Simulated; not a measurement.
# TaIr3Y3Te3, r2SCAN: a self-consistent calculation at fixed positions

Program: an electronic-structure code (development build), plane waves with its own PAW datasets. The cell is a stack of two films. It was generated, and needn't be a real material.

## Input

Lengths are in Å, energies in eV and positions fractional. Keys for the starting density, mixing and convergence are left out.

```yaml
crystal:
  lattice:
    - [4.039146, -0.001256, -0.011469]
    - [0.001256, -3.98654, 0.006594]
    - [-0.038514, -0.022144, 13.45652]
  atoms:
    - { symbol: Ta, position: [0.0866, 0.284507, 0.062117], spin: 0.0 }
    - { symbol: Ir, position: [0.597158, 0.779139, 0.061983], spin: 1.0 }
    - { symbol: Ir, position: [0.584908, 0.272679, 0.184798], spin: 1.0 }
    - { symbol: Ir, position: [0.105513, 0.761944, 0.187136], spin: 1.0 }
    - { symbol: "Y", position: [0.484473, 0.751599, 0.37433], spin: 0.0 }
    - { symbol: "Y", position: [0.95419, 0.233856, 0.623724], spin: 0.0 }
    - { symbol: "Y", position: [0.436203, 0.737172, 0.871687], spin: 0.0 }
    - { symbol: Te, position: [0.975475, 0.235617, 0.378366], spin: 0.0 }
    - { symbol: Te, position: [0.428444, 0.731735, 0.620758], spin: 0.0 }
    - { symbol: Te, position: [0.95736, 0.235106, 0.867687], spin: 0.0 }
kpoints:
  mp_grid: { grid: [5, 5, 2], shift: [0.0, 0.0, 0.5] }
magnetization:
  spin_polarized: true
scf:
  occupations: { method: fermi_dirac }
hamiltonian:
  pseudopotentials: { kind: paw }
  xc: r2scan
basis:
  ecutwfc: 500
```

## Result

- Free energy: -78361.5654 eV per cell, -7836.1565 eV per atom (its zero depends on the PAW datasets)
- Energy extrapolated to zero smearing: -78361.4994 eV per cell
- Valence electrons: 145
- k-points at the start of the run: 25
- Spin: collinear, with every site's spin moment under 0.01 μB

Electrons near each atom are the smooth valence density's integral over a sphere (radii in Å: Ta 1.40, Ir 1.40, Y 1.40, Te 1.40). The spheres may overlap, only waves up to 11 Å⁻¹ are summed, and the values aren't ionic charges.

| Atom | Electrons |
|---|---|
| Ta 1 | 11.44 |
| Ir 2 | 16.31 |
| Ir 3 | 16.20 |
| Ir 4 | 16.19 |
| Y 5 | 9.07 |
| Y 6 | 9.01 |
| Y 7 | 9.18 |
| Te 8 | 14.41 |
| Te 9 | 14.46 |
| Te 10 | 14.53 |

Long-wave Fourier components of the smooth valence density, as its integral over the cell times exp(-iG·r), in electrons:

| h k l | d, Å | Re | Im |
|---|---|---|---|
| 0 0 1 | 13.456 | 20.2 | -22.6 |
| 0 0 2 | 6.728 | -2.53 | -17.1 |
| 0 0 3 | 4.485 | -4.58 | 1.44 |
| 1 0 0 | 4.039 | 1.67 | -0.35 |
| 0 1 0 | 3.986 | 0.57 | -0.51 |
| 1 0 -1 | 3.875 | -2.86 | 3.76 |
| 1 0 1 | 3.862 | 1.60 | 3.61 |
| 0 1 1 | 3.826 | -0.99 | 0.30 |
| 0 1 -1 | 3.819 | 1.10 | 0.67 |
| 1 0 -2 | 3.472 | 1.04 | -12.6 |
| 1 0 2 | 3.454 | -5.56 | 17.8 |
| 0 1 2 | 3.435 | 16.3 | 5.45 |
| 0 1 -2 | 3.425 | -14.8 | 0.66 |
| 0 0 4 | 3.364 | -49.3 | 0.69 |

This state isn't known to be the ground state.
